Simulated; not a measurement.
# CaSn3, a composed functional: a self-consistent calculation at fixed positions

Program: an electronic-structure code (development build), plane waves with its own PAW datasets. The system is an isolated atom, molecule or cluster in a periodic box.

## Input

Lengths are in Å, energies in eV and positions fractional. Keys for the starting density, mixing and convergence are left out.

```yaml
crystal:
  lattice:
    - [13.546243, 0.0, 0.0]
    - [0.0, 13.546243, 0.0]
    - [0.0, 0.0, 13.546243]
  atoms:
    - { symbol: Ca, position: [0.5, 0.5, 0.5] }
    - { symbol: Sn, position: [0.556080571, 0.661871674, 0.343509593] }
    - { symbol: Sn, position: [0.6722091, 0.5, 0.65100812] }
    - { symbol: Sn, position: [0.364633529, 0.661871674, 0.600651645] }
kpoints:
  mp_grid: { grid: [1, 1, 1], shift: [0.0, 0.0, 0.0] }
magnetization:
  spin_polarized: false
scf:
  occupations: { method: cold, width: 0.1134 }
  lower_state_search: "off"
hamiltonian:
  pseudopotentials: { kind: paw }
  xc: { exchange: r2scan, correlation: pbe }
basis:
  ecutwfc: 500
```

## Result

- Free energy: -19926.9119 eV per cell, -4981.7280 eV per atom (its zero depends on the PAW datasets)
- Energy extrapolated to zero smearing: -19926.9235 eV per cell
- Valence electrons: 52
- k-points at the start of the run: 1
- Spin: not polarised

Electrons near each atom are the smooth valence density's integral over a sphere (radii in Å: Ca 1.40, Sn 1.40). The spheres may overlap, only waves up to 11 Å⁻¹ are summed, and the values aren't ionic charges.

| Atom | Electrons |
|---|---|
| Ca 1 | 8.33 |
| Sn 2 | 11.97 |
| Sn 3 | 11.98 |
| Sn 4 | 11.96 |

Long-wave Fourier components of the smooth valence density, as its integral over the cell times exp(-iG·r), in electrons:

| h k l | d, Å | Re | Im |
|---|---|---|---|
| 0 0 1 | 13.546 | -35.8 | 7.83 |
| 0 1 0 | 13.546 | -37.3 | 23.3 |
| 1 0 0 | 13.546 | -37.5 | 6.57 |
| 0 1 1 | 9.579 | 28.8 | -24.5 |
| 0 1 -1 | 9.579 | 23.4 | -6.33 |
| 1 0 1 | 9.579 | 26.7 | -1.33 |
| 1 0 -1 | 9.579 | 26.3 | -1.45 |
| 1 1 0 | 9.579 | 30.9 | -26.9 |
| 1 -1 0 | 9.579 | 21.7 | 9.19 |
| 1 1 1 | 7.821 | -23.8 | 25.6 |
| 1 1 -1 | 7.821 | -23.8 | 5.21 |
| 1 -1 1 | 7.821 | -6.29 | -13.3 |
| 1 -1 -1 | 7.821 | -23.2 | -2.15 |
| 0 0 2 | 6.773 | 3.43 | -12.1 |

This state isn't known to be the ground state.
